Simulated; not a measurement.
# Mn2F4, HSE06: a self-consistent calculation at fixed positions

Program: an electronic-structure code (development build), plane waves with its own PAW datasets. The cell is a known structure type with other elements put in, at an estimated volume. It was generated, and needn't be a real material.

## Input

Lengths are in Å, energies in eV and positions fractional. Keys for the starting density, mixing and convergence are left out.

```yaml
crystal:
  lattice:
    - [4.682008, 0.0, 0.0]
    - [0.0, 4.682008, 0.0]
    - [0.0, 0.0, 3.119082]
  atoms:
    - { symbol: Mn, position: [0.0, 0.0, 0.0], spin: 4.5 }
    - { symbol: Mn, position: [0.5, 0.5, 0.5], spin: 4.5 }
    - { symbol: F, position: [0.3035, 0.3035, 0.0], spin: 0.0 }
    - { symbol: F, position: [0.1965, 0.8035, 0.5], spin: 0.0 }
    - { symbol: F, position: [0.6965, 0.6965, 0.0], spin: 0.0 }
    - { symbol: F, position: [0.8035, 0.1965, 0.5], spin: 0.0 }
kpoints:
  mp_grid: { grid: [2, 2, 4], shift: [0, 0, 0] }
magnetization:
  spin_polarized: true
scf:
  occupations: { method: fermi_dirac, width: 0.0101 }
  lower_state_search: full
hamiltonian:
  pseudopotentials: { kind: paw }
  xc: hse06
basis:
  ecutwfc: 420
```

## Result

The hybrid ran on the mesh above. Its free energy and density were then corrected to a 4×4×6 mesh, by adding the change that a PBE run showed between the two meshes.

- Free energy: -11034.0045 eV per cell, -1839.0008 eV per atom (its zero depends on the PAW datasets)
- Valence electrons: 58
- Spin: collinear
- Total spin moment of the cell: about 0.0 μB

Electrons near each atom are the smooth valence density's integral over a sphere (radii in Å: Mn 1.40, F 0.96). The spheres may overlap, only waves up to 11 Å⁻¹ are summed, and the values aren't ionic charges. The spin moments are the program's own, from other spheres that don't overlap.

| Atom | Electrons | Spin moment, μB |
|---|---|---|
| Mn 1 | 14.57 | -4.14 |
| Mn 2 | 14.57 | 4.14 |
| F 3 | 6.83 | 0.03 |
| F 4 | 6.83 | -0.03 |
| F 5 | 6.83 | 0.03 |
| F 6 | 6.83 | -0.03 |

Long-wave Fourier components of the smooth valence density, as its integral over the cell times exp(-iG·r), in electrons:

| h k l | d, Å | Re | Im |
|---|---|---|---|
| 1 1 0 | 3.311 | 24.3 | 0.00 |
| 1 -1 0 | 3.311 | 24.3 | 0.00 |
| 0 1 1 | 2.596 | 12.3 | 0.00 |
| 0 1 -1 | 2.596 | 12.3 | 0.00 |
| 1 0 1 | 2.596 | 12.3 | 0.00 |
| 1 0 -1 | 2.596 | 12.3 | 0.00 |
| 0 2 0 | 2.341 | 3.02 | 0.00 |
| 2 0 0 | 2.341 | 3.02 | 0.00 |
| 1 1 1 | 2.270 | -16.3 | 0.00 |
| 1 1 -1 | 2.270 | -16.3 | 0.00 |
| 1 -1 1 | 2.270 | 16.3 | 0.00 |
| 1 -1 -1 | 2.270 | 16.3 | 0.00 |
| 1 2 0 | 2.094 | 9.95 | 0.00 |
| 1 -2 0 | 2.094 | -9.95 | 0.00 |

This state isn't known to be the ground state.
